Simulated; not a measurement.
# Na5ZrO6, a composed functional: a self-consistent calculation at fixed positions

Program: an electronic-structure code (development build), plane waves with its own PAW datasets. The cell is a known structure type with other elements put in, at an estimated volume. It was generated, and needn't be a real material.

## Input

Lengths are in Å, energies in eV and positions fractional. Keys for the starting density, mixing and convergence are left out.

```yaml
crystal:
  lattice:
    - [2.864056, 4.396719, 0.0]
    - [2.864056, -4.396719, 0.0]
    - [2.024714, 0.0, -5.271803]
  atoms:
    - { symbol: Na, position: [0.6667, 0.3333, 0.0] }
    - { symbol: Na, position: [0.3333, 0.6667, 0.0] }
    - { symbol: Na, position: [0.8263, 0.1737, 0.5] }
    - { symbol: Na, position: [0.1737, 0.8263, 0.5] }
    - { symbol: Na, position: [0.5, 0.5, 0.5] }
    - { symbol: Zr, position: [0.0, 0.0, 0.0] }
    - { symbol: O, position: [0.6552, 0.9306, 0.2129] }
    - { symbol: O, position: [0.0694, 0.3448, 0.7871] }
    - { symbol: O, position: [0.3448, 0.0694, 0.7871] }
    - { symbol: O, position: [0.9306, 0.6552, 0.2129] }
    - { symbol: O, position: [0.7974, 0.7974, 0.7994] }
    - { symbol: O, position: [0.2026, 0.2026, 0.2006] }
kpoints:
  mp_grid: { grid: [4, 4, 4], shift: [0.5, 0.5, 0.5] }
magnetization:
  spin_polarized: false
scf:
  occupations: { method: fermi_dirac }
  lower_state_search: "off"
hamiltonian:
  pseudopotentials: { kind: paw }
  xc: { exchange: { slater: 0.19, b88: 0.81 }, correlation: pbe }
basis:
  ecutwfc: 420
```

## Result

- Free energy: -14963.1322 eV per cell, -1246.9277 eV per atom (its zero depends on the PAW datasets)
- Energy extrapolated to zero smearing: -14962.8697 eV per cell
- Valence electrons: 93
- k-points at the start of the run: 20
- Spin: not polarised

Electrons near each atom are the smooth valence density's integral over a sphere (radii in Å: Na 1.40, Zr 1.40, O 0.95). The spheres may overlap, only waves up to 11 Å⁻¹ are summed, and the values aren't ionic charges.

| Atom | Electrons |
|---|---|
| Na 1 | 8.78 |
| Na 2 | 8.78 |
| Na 3 | 8.55 |
| Na 4 | 8.55 |
| Na 5 | 8.62 |
| Zr 6 | 12.77 |
| O 7 | 5.74 |
| O 8 | 5.74 |
| O 9 | 5.74 |
| O 10 | 5.74 |
| O 11 | 5.69 |
| O 12 | 5.69 |

Long-wave Fourier components of the smooth valence density, as its integral over the cell times exp(-iG·r), in electrons:

| h k l | d, Å | Re | Im |
|---|---|---|---|
| 0 0 1 | 5.272 | 9.93 | 0.00 |
| 0 1 0 | 4.569 | 7.18 | 0.00 |
| 1 0 0 | 4.569 | 7.18 | 0.00 |
| 1 -1 0 | 4.397 | 6.91 | 0.00 |
| 0 1 1 | 4.136 | 5.99 | 0.00 |
| 1 0 1 | 4.136 | 5.99 | 0.00 |
| 1 -1 1 | 3.377 | 2.92 | 0.00 |
| 1 -1 -1 | 3.377 | 2.92 | 0.00 |
| 0 1 -1 | 3.024 | -1.52 | 0.00 |
| 1 0 -1 | 3.024 | -1.52 | 0.00 |
| 1 1 1 | 2.828 | -2.58 | 0.00 |
| 1 1 0 | 2.674 | 15.8 | 0.00 |
| 0 1 2 | 2.663 | -6.24 | 0.00 |
| 1 0 2 | 2.663 | -6.24 | 0.00 |

This state isn't known to be the ground state.
